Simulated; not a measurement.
# K2GaCl6, r2SCAN: a self-consistent calculation at fixed positions

Program: an electronic-structure code (development build), plane waves with its own PAW datasets. The cell is a known structure type with other elements put in, at an estimated volume, with no exact symmetry. It was generated, and needn't be a real material.

## Input

Lengths are in Å, energies in eV and positions fractional. Keys for the starting density, mixing and convergence are left out.

```yaml
crystal:
  lattice:
    - [0.03508276, 5.16802269, 5.21009108]
    - [4.85562464, 0.00412388, 5.24104997]
    - [4.8792139, 5.22257185, -0.01946639]
  atoms:
    - { symbol: K, position: [0.271439, 0.234532, 0.253888] }
    - { symbol: K, position: [0.731881, 0.759986, 0.73364] }
    - { symbol: Ga, position: [0.993047, 0.987183, 0.999011] }
    - { symbol: Cl, position: [0.73685, 0.25105, 0.243098] }
    - { symbol: Cl, position: [0.246936, 0.743485, 0.238242] }
    - { symbol: Cl, position: [0.280821, 0.733629, 0.764815] }
    - { symbol: Cl, position: [0.78852, 0.219953, 0.76925] }
    - { symbol: Cl, position: [0.222541, 0.251196, 0.779463] }
    - { symbol: Cl, position: [0.742934, 0.757893, 0.249978] }
kpoints:
  mp_grid: { grid: [3, 3, 3], shift: [0.5, 0.0, 0.0] }
magnetization:
  spin_polarized: false
scf:
  occupations: { method: fermi_dirac, width: 0.0159 }
  lower_state_search: "off"
hamiltonian:
  pseudopotentials: { kind: paw }
  xc: r2scan
basis:
  ecutwfc: 500
```

## Result

- Free energy: -13389.5855 eV per cell, -1487.7317 eV per atom (its zero depends on the PAW datasets)
- Energy extrapolated to zero smearing: -13389.5811 eV per cell
- Valence electrons: 73
- k-points at the start of the run: 14
- Spin: not polarised

Electrons near each atom are the smooth valence density's integral over a sphere (radii in Å: K 1.40, Ga 1.40, Cl 1.28). The spheres may overlap, only waves up to 11 Å⁻¹ are summed, and the values aren't ionic charges.

| Atom | Electrons |
|---|---|
| K 1 | 7.77 |
| K 2 | 7.78 |
| Ga 3 | 11.86 |
| Cl 4 | 6.12 |
| Cl 5 | 6.12 |
| Cl 6 | 6.15 |
| Cl 7 | 6.21 |
| Cl 8 | 6.13 |
| Cl 9 | 6.15 |

Long-wave Fourier components of the smooth valence density, as its integral over the cell times exp(-iG·r), in electrons:

| h k l | d, Å | Re | Im |
|---|---|---|---|
| 0 0 1 | 5.907 | 13.5 | -0.13 |
| 1 1 1 | 5.880 | 16.4 | 1.43 |
| 0 1 0 | 5.869 | 13.0 | 0.99 |
| 1 0 0 | 5.824 | 10.2 | 0.50 |
| 1 1 0 | 5.235 | 8.15 | 0.34 |
| 1 0 1 | 5.193 | 8.61 | 0.93 |
| 0 1 1 | 4.850 | 7.96 | -0.41 |
| 0 1 -1 | 3.705 | 12.6 | -0.68 |
| 2 1 1 | 3.669 | 12.2 | 1.66 |
| 1 1 2 | 3.565 | 12.7 | 2.26 |
| 1 2 1 | 3.562 | 12.3 | 3.82 |
| 1 0 -1 | 3.554 | 12.7 | -2.40 |
| 1 -1 0 | 3.524 | 12.7 | 3.26 |
| 1 1 -1 | 3.141 | 8.15 | 0.80 |

This state isn't known to be the ground state.
